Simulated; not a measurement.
# InAg2Yb, r2SCAN +U: a self-consistent calculation at fixed positions

Program: an electronic-structure code (development build), plane waves with its own PAW datasets. The cell is a known structure type with other elements put in, then strained and with its atoms displaced. It was generated, and needn't be a real material.

## Input

Lengths are in Å, energies in eV and positions fractional. Keys for the starting density, mixing and convergence are left out.

```yaml
crystal:
  lattice:
    - [-0.047918, 3.465404, 3.517011]
    - [3.434472, -0.001537, 3.47063]
    - [3.448442, 3.432992, -0.015506]
  atoms:
    - { symbol: In, position: [0.499332, 0.482015, 0.510463] }
    - { symbol: Ag, position: [0.253117, 0.224389, 0.266474] }
    - { symbol: Ag, position: [0.756712, 0.769398, 0.757519] }
    - { symbol: Yb, position: [0.013568, 0.017752, 0.979497] }
kpoints:
  mp_grid: { grid: [5, 5, 5], shift: [0.5, 0.0, 0.0] }
magnetization:
  spin_polarized: false
scf:
  occupations: { method: fermi_dirac, width: 0.0222 }
hamiltonian:
  pseudopotentials: { kind: paw }
  xc: r2scan
  hubbard:
    projectors: all-electron-ortho-atomic
    sites: [{ species: Ag, l: d, u_eff: 2.79 }]
basis:
  ecutwfc: 500
```

## Result

- Free energy: -34626.2642 eV per cell, -8656.5661 eV per atom (its zero depends on the PAW datasets)
- Energy extrapolated to zero smearing: -34626.2616 eV per cell
- Valence electrons: 75
- k-points at the start of the run: 63
- Spin: not polarised

Electrons near each atom are the smooth valence density's integral over a sphere (radii in Å: In 1.40, Ag 1.40, Yb 1.40). The spheres may overlap, only waves up to 11 Å⁻¹ are summed, and the values aren't ionic charges.

| Atom | Electrons |
|---|---|
| In 1 | 11.49 |
| Ag 2 | 18.17 |
| Ag 3 | 18.16 |
| Yb 4 | 22.07 |

Eigenvalues of the Hubbard occupation matrices (for one spin):

- Ag 2 4d: 0.98 0.98 0.98 0.99 0.99
- Ag 3 4d: 0.98 0.98 0.98 0.99 0.99

Long-wave Fourier components of the smooth valence density, as its integral over the cell times exp(-iG·r), in electrons:

| h k l | d, Å | Re | Im |
|---|---|---|---|
| 1 0 0 | 4.058 | 9.88 | -1.68 |
| 0 0 1 | 4.008 | 8.58 | 3.12 |
| 0 1 0 | 3.987 | 13.7 | -3.08 |
| 1 1 1 | 3.984 | 5.81 | -1.44 |
| 1 1 0 | 3.501 | -1.66 | -2.18 |
| 0 1 1 | 3.465 | -1.36 | 2.26 |
| 1 0 1 | 3.450 | -1.44 | 3.20 |
| 1 0 -1 | 2.485 | 41.9 | -1.68 |
| 2 1 1 | 2.468 | 41.5 | -4.35 |
| 1 -1 0 | 2.457 | 41.6 | -1.35 |
| 0 1 -1 | 2.447 | 40.7 | -0.34 |
| 1 2 1 | 2.441 | 40.5 | -2.93 |
| 1 1 2 | 2.433 | 41.0 | -2.61 |
| 2 1 0 | 2.124 | 4.16 | -4.05 |

This state isn't known to be the ground state.
